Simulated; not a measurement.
# SmNi2Si2, PBE: a self-consistent calculation at fixed positions

Program: an electronic-structure code (development build), plane waves with its own PAW datasets. The cell is strained, with displaced atoms. It was generated, and needn't be a real material.

## Input

Lengths are in Å, energies in eV and positions fractional. Keys for the starting density, mixing and convergence are left out.

```yaml
crystal:
  lattice:
    - [0.00521, 3.982977, 0.01857]
    - [3.971912, 0.00521, -0.003381]
    - [1.992611, 1.971847, -4.75683]
  atoms:
    - { symbol: Sm, position: [0.006804, 0.019588, 0.986535] }
    - { symbol: Ni, position: [0.778063, 0.277571, 0.494726] }
    - { symbol: Ni, position: [0.259302, 0.735405, 0.487754] }
    - { symbol: Si, position: [0.381502, 0.378691, 0.250542] }
    - { symbol: Si, position: [0.637773, 0.638226, 0.706549] }
kpoints:
  mp_grid: { grid: [5, 5, 4], shift: [0.0, 0.0, 0.0] }
magnetization:
  spin_polarized: true
scf:
  occupations: { method: fermi_dirac, width: 0.0944 }
hamiltonian:
  pseudopotentials: { kind: paw }
  xc: pbe
basis:
  ecutwfc: 420
```

## Result

- Free energy: -21198.9757 eV per cell, -4239.7951 eV per atom (its zero depends on the PAW datasets)
- Energy extrapolated to zero smearing: -21198.8440 eV per cell
- Valence electrons: 60
- k-points at the start of the run: 51
- Spin: collinear
- Total spin moment of the cell: about 5.7 μB

Electrons near each atom are the smooth valence density's integral over a sphere (radii in Å: Sm 1.40, Ni 1.38, Si 1.40). The spheres may overlap, only waves up to 11 Å⁻¹ are summed, and the values aren't ionic charges. The spin moments are the program's own, from other spheres that don't overlap.

| Atom | Electrons | Spin moment, μB |
|---|---|---|
| Sm 1 | 13.82 | 5.42 |
| Ni 2 | 18.15 | 0.02 |
| Ni 3 | 18.14 | 0.02 |
| Si 4 | 3.75 | -0.01 |
| Si 5 | 3.94 | -0.01 |

Long-wave Fourier components of the smooth valence density, as its integral over the cell times exp(-iG·r), in electrons:

| h k l | d, Å | Re | Im |
|---|---|---|---|
| 0 0 1 | 4.764 | -20.5 | -0.81 |
| 1 0 0 | 3.687 | 9.71 | -0.50 |
| 0 1 1 | 3.668 | 12.8 | -0.52 |
| 0 1 0 | 3.664 | 3.96 | -0.99 |
| 1 0 1 | 3.663 | 5.81 | 0.42 |
| 1 1 1 | 2.816 | -15.8 | 2.07 |
| 1 -1 0 | 2.809 | -16.4 | 2.66 |
| 1 0 -1 | 2.495 | 7.02 | -0.91 |
| 0 1 2 | 2.483 | 3.63 | 0.23 |
| 0 1 -1 | 2.478 | 10.4 | -1.87 |
| 1 0 2 | 2.472 | 10.3 | 1.06 |
| 1 1 0 | 2.430 | 30.1 | -4.88 |
| 1 -1 -1 | 2.428 | 30.5 | -3.18 |
| 1 1 2 | 2.419 | 30.0 | -1.16 |

This state isn't known to be the ground state. An open f shell has many self-consistent states, and a run often ends in a higher one.
